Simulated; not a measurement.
# Sn2F4N4H7, PBE: a self-consistent calculation at fixed positions

Program: an electronic-structure code (development build), plane waves with its own PAW datasets. The cell is a crystal's, with a point defect. It was generated, and needn't be a real material.

## Input

Lengths are in Å, energies in eV and positions fractional. Keys for the starting density, mixing and convergence are left out.

```yaml
crystal:
  lattice:
    - [-1.485918, 3.303671, 4.911012]
    - [5.327014, -1.604341, -0.170345]
    - [1.546375, 3.312687, -4.900039]
  atoms:
    - { symbol: Sn, position: [0.974271, 0.994197, 0.992421] }
    - { symbol: Sn, position: [0.512523, 0.991878, 0.522529] }
    - { symbol: F, position: [0.058678, 0.773231, 0.811125] }
    - { symbol: F, position: [0.573161, 0.739831, 0.340435] }
    - { symbol: F, position: [0.440323, 0.247464, 0.692377] }
    - { symbol: F, position: [0.92677, 0.237189, 0.187868] }
    - { symbol: "N", position: [0.397977, 0.197615, 0.185916] }
    - { symbol: "N", position: [0.906942, 0.185289, 0.685551] }
    - { symbol: "N", position: [0.074337, 0.797949, 0.307444] }
    - { symbol: "N", position: [0.583021, 0.78947, 0.811706] }
    - { symbol: H, position: [0.042371, 0.2114, 0.581019] }
    - { symbol: H, position: [0.523813, 0.217711, 0.096231] }
    - { symbol: H, position: [0.491588, 0.784712, 0.916793] }
    - { symbol: H, position: [0.463888, 0.398005, 0.264711] }
    - { symbol: H, position: [0.958091, 0.396467, 0.749559] }
    - { symbol: H, position: [0.023826, 0.596401, 0.247855] }
    - { symbol: H, position: [0.537009, 0.586293, 0.756945] }
kpoints:
  mp_grid: { grid: [4, 4, 3], shift: [0.0, 0.5, 0.0] }
magnetization:
  spin_polarized: false
scf:
  occupations: { method: fermi_dirac }
  lower_state_search: "off"
hamiltonian:
  pseudopotentials: { kind: paw }
  xc: pbe
basis:
  ecutwfc: 420
```

## Result

- Free energy: -16929.7994 eV per cell, -995.8706 eV per atom (its zero depends on the PAW datasets)
- Energy extrapolated to zero smearing: -16929.7295 eV per cell
- Valence electrons: 83
- k-points at the start of the run: 24
- Spin: not polarised

Electrons near each atom are the smooth valence density's integral over a sphere (radii in Å: Sn 1.40, F 0.96, N 1.02, H 0.66). The spheres may overlap, only waves up to 11 Å⁻¹ are summed, and the values aren't ionic charges.

| Atom | Electrons |
|---|---|
| Sn 1 | 12.81 |
| Sn 2 | 12.67 |
| F 3 | 6.69 |
| F 4 | 6.68 |
| F 5 | 6.69 |
| F 6 | 6.69 |
| N 7 | 5.16 |
| N 8 | 5.20 |
| N 9 | 4.83 |
| N 10 | 5.45 |
| H 11 | 0.66 |
| H 12 | 0.84 |
| H 13 | 0.97 |
| H 14 | 0.80 |
| H 15 | 0.73 |
| H 16 | 0.83 |
| H 17 | 0.80 |

Long-wave Fourier components of the smooth valence density, as its integral over the cell times exp(-iG·r), in electrons:

| h k l | d, Å | Re | Im |
|---|---|---|---|
| 0 0 1 | 5.552 | -0.11 | 3.03 |
| 1 0 0 | 5.077 | -0.56 | 3.65 |
| 0 1 0 | 5.054 | 26.8 | 0.39 |
| 1 0 -1 | 4.856 | 23.3 | 1.84 |
| 1 -1 0 | 4.650 | 2.67 | 2.47 |
| 1 -1 -1 | 4.261 | 13.1 | -0.97 |
| 0 1 -1 | 3.881 | 1.74 | -3.37 |
| 0 1 1 | 3.608 | -0.27 | 2.06 |
| 1 0 1 | 3.161 | 19.8 | -1.35 |
| 1 -1 1 | 3.126 | 17.9 | -1.85 |
| 1 1 -1 | 3.042 | 23.2 | 2.56 |
| 1 1 0 | 3.020 | 1.07 | 1.41 |
| 1 0 -2 | 3.003 | -0.73 | 0.74 |
| 2 -1 -1 | 3.002 | -0.24 | 0.40 |

This state isn't known to be the ground state.
